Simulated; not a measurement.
# YNi2Si2, PBE: a self-consistent calculation at fixed positions

Program: an electronic-structure code (development build), plane waves with its own PAW datasets. The cell is a known structure type with other elements put in, at an estimated volume. It was generated, and needn't be a real material.

## Input

Lengths are in Å, energies in eV and positions fractional. Keys for the starting density, mixing and convergence are left out.

```yaml
crystal:
  lattice:
    - [0.0, 3.893831, 0.0]
    - [3.893831, 0.0, 0.0]
    - [1.946916, 1.946916, -4.76153]
  atoms:
    - { symbol: "Y", position: [0.0, 0.0, 0.0] }
    - { symbol: Ni, position: [0.75, 0.25, 0.5] }
    - { symbol: Ni, position: [0.25, 0.75, 0.5] }
    - { symbol: Si, position: [0.375, 0.375, 0.25] }
    - { symbol: Si, position: [0.625, 0.625, 0.75] }
kpoints:
  mp_grid: { grid: [5, 5, 4], shift: [0.5, 0.5, 0.5] }
magnetization:
  spin_polarized: false
scf:
  occupations: { method: cold, width: 0.0261 }
  lower_state_search: "off"
hamiltonian:
  pseudopotentials: { kind: paw }
  xc: pbe
basis:
  ecutwfc: 420
```

## Result

- Free energy: -16803.9804 eV per cell, -3360.7961 eV per atom (its zero depends on the PAW datasets)
- Energy extrapolated to zero smearing: -16803.9803 eV per cell
- Valence electrons: 55
- k-points at the start of the run: 30
- Spin: not polarised

Electrons near each atom are the smooth valence density's integral over a sphere (radii in Å: Y 1.40, Ni 1.38, Si 1.40). The spheres may overlap, only waves up to 11 Å⁻¹ are summed, and the values aren't ionic charges.

| Atom | Electrons |
|---|---|
| Y 1 | 8.97 |
| Ni 2 | 18.13 |
| Ni 3 | 18.13 |
| Si 4 | 3.85 |
| Si 5 | 3.85 |

Long-wave Fourier components of the smooth valence density, as its integral over the cell times exp(-iG·r), in electrons:

| h k l | d, Å | Re | Im |
|---|---|---|---|
| 0 0 1 | 4.761 | -24.1 | 0.00 |
| 0 1 0 | 3.604 | 3.99 | 0.00 |
| 0 1 1 | 3.604 | 3.99 | 0.00 |
| 1 0 0 | 3.604 | 3.99 | 0.00 |
| 1 0 1 | 3.604 | 3.99 | 0.00 |
| 1 1 1 | 2.753 | -19.8 | 0.00 |
| 1 -1 0 | 2.753 | -19.7 | 0.00 |
| 0 1 2 | 2.460 | 4.75 | 0.00 |
| 0 1 -1 | 2.460 | 4.76 | 0.00 |
| 1 0 2 | 2.460 | 4.75 | 0.00 |
| 1 0 -1 | 2.460 | 4.76 | 0.00 |
| 1 1 0 | 2.384 | 27.7 | 0.00 |
| 1 1 2 | 2.384 | 27.7 | 0.00 |
| 1 -1 1 | 2.384 | 27.7 | 0.00 |

This state isn't known to be the ground state.
